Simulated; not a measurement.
# Cd2Cr4S8, r2SCAN: a self-consistent calculation at fixed positions

Program: an electronic-structure code (development build), plane waves with its own PAW datasets. The cell is a known structure type with other elements put in, at an estimated volume. It was generated, and needn't be a real material.

## Input

Lengths are in Å, energies in eV and positions fractional. Keys for the starting density, mixing and convergence are left out.

```yaml
crystal:
  lattice:
    - [0.0, 5.121796, 5.121796]
    - [5.121796, 0.0, 5.121796]
    - [5.121796, 5.121796, 0.0]
  atoms:
    - { symbol: Cd, position: [0.0, 0.0, 0.0] }
    - { symbol: Cd, position: [0.25, 0.25, 0.25] }
    - { symbol: Cr, position: [0.625, 0.625, 0.625] }
    - { symbol: Cr, position: [0.125, 0.625, 0.625] }
    - { symbol: Cr, position: [0.625, 0.625, 0.125] }
    - { symbol: Cr, position: [0.625, 0.125, 0.625] }
    - { symbol: S, position: [0.3894, 0.3894, 0.3894] }
    - { symbol: S, position: [0.4182, 0.8606, 0.8606] }
    - { symbol: S, position: [0.3894, 0.3894, 0.8318] }
    - { symbol: S, position: [0.8606, 0.4182, 0.8606] }
    - { symbol: S, position: [0.8318, 0.3894, 0.3894] }
    - { symbol: S, position: [0.8606, 0.8606, 0.8606] }
    - { symbol: S, position: [0.3894, 0.8318, 0.3894] }
    - { symbol: S, position: [0.8606, 0.8606, 0.4182] }
kpoints:
  mp_grid: { grid: [3, 3, 3], shift: [0.0, 0.0, 0.0] }
magnetization:
  spin_polarized: false
scf:
  occupations: { method: fermi_dirac }
  lower_state_search: "off"
hamiltonian:
  pseudopotentials: { kind: paw }
  xc: r2scan
basis:
  ecutwfc: 500
```

## Result

- Free energy: -37319.0245 eV per cell, -2665.6446 eV per atom (its zero depends on the PAW datasets)
- Energy extrapolated to zero smearing: -37318.6329 eV per cell
- Valence electrons: 144
- k-points at the start of the run: 4
- Spin: not polarised

Electrons near each atom are the smooth valence density's integral over a sphere (radii in Å: Cd 1.40, Cr 1.40, S 1.32). The spheres may overlap, only waves up to 11 Å⁻¹ are summed, and the values aren't ionic charges.

| Atom | Electrons |
|---|---|
| Cd 1 | 18.85 |
| Cd 2 | 18.85 |
| Cr 3 | 13.35 |
| Cr 4 | 13.35 |
| Cr 5 | 13.35 |
| Cr 6 | 13.35 |
| S 7 | 5.45 |
| S 8 | 5.45 |
| S 9 | 5.45 |
| S 10 | 5.45 |
| S 11 | 5.45 |
| S 12 | 5.45 |
| S 13 | 5.45 |
| S 14 | 5.45 |

Long-wave Fourier components of the smooth valence density, as its integral over the cell times exp(-iG·r), in electrons:

| h k l | d, Å | Re | Im |
|---|---|---|---|
| 0 0 1 | 5.914 | -3.46 | 3.46 |
| 0 1 0 | 5.914 | -3.46 | 3.46 |
| 1 0 0 | 5.914 | -3.46 | 3.46 |
| 1 1 1 | 5.914 | -3.46 | -3.46 |
| 0 1 -1 | 3.622 | 30.8 | 0.00 |
| 1 0 -1 | 3.622 | 30.8 | 0.00 |
| 1 1 2 | 3.622 | 30.8 | 0.00 |
| 1 2 1 | 3.622 | 30.8 | 0.00 |
| 1 -1 0 | 3.622 | 30.8 | 0.00 |
| 2 1 1 | 3.622 | 30.8 | 0.00 |
| 0 1 2 | 3.089 | 26.4 | 26.4 |
| 0 2 1 | 3.089 | 26.4 | 26.4 |
| 1 0 2 | 3.089 | 26.4 | 26.4 |
| 1 1 -1 | 3.089 | 26.4 | -26.4 |

This state isn't known to be the ground state.
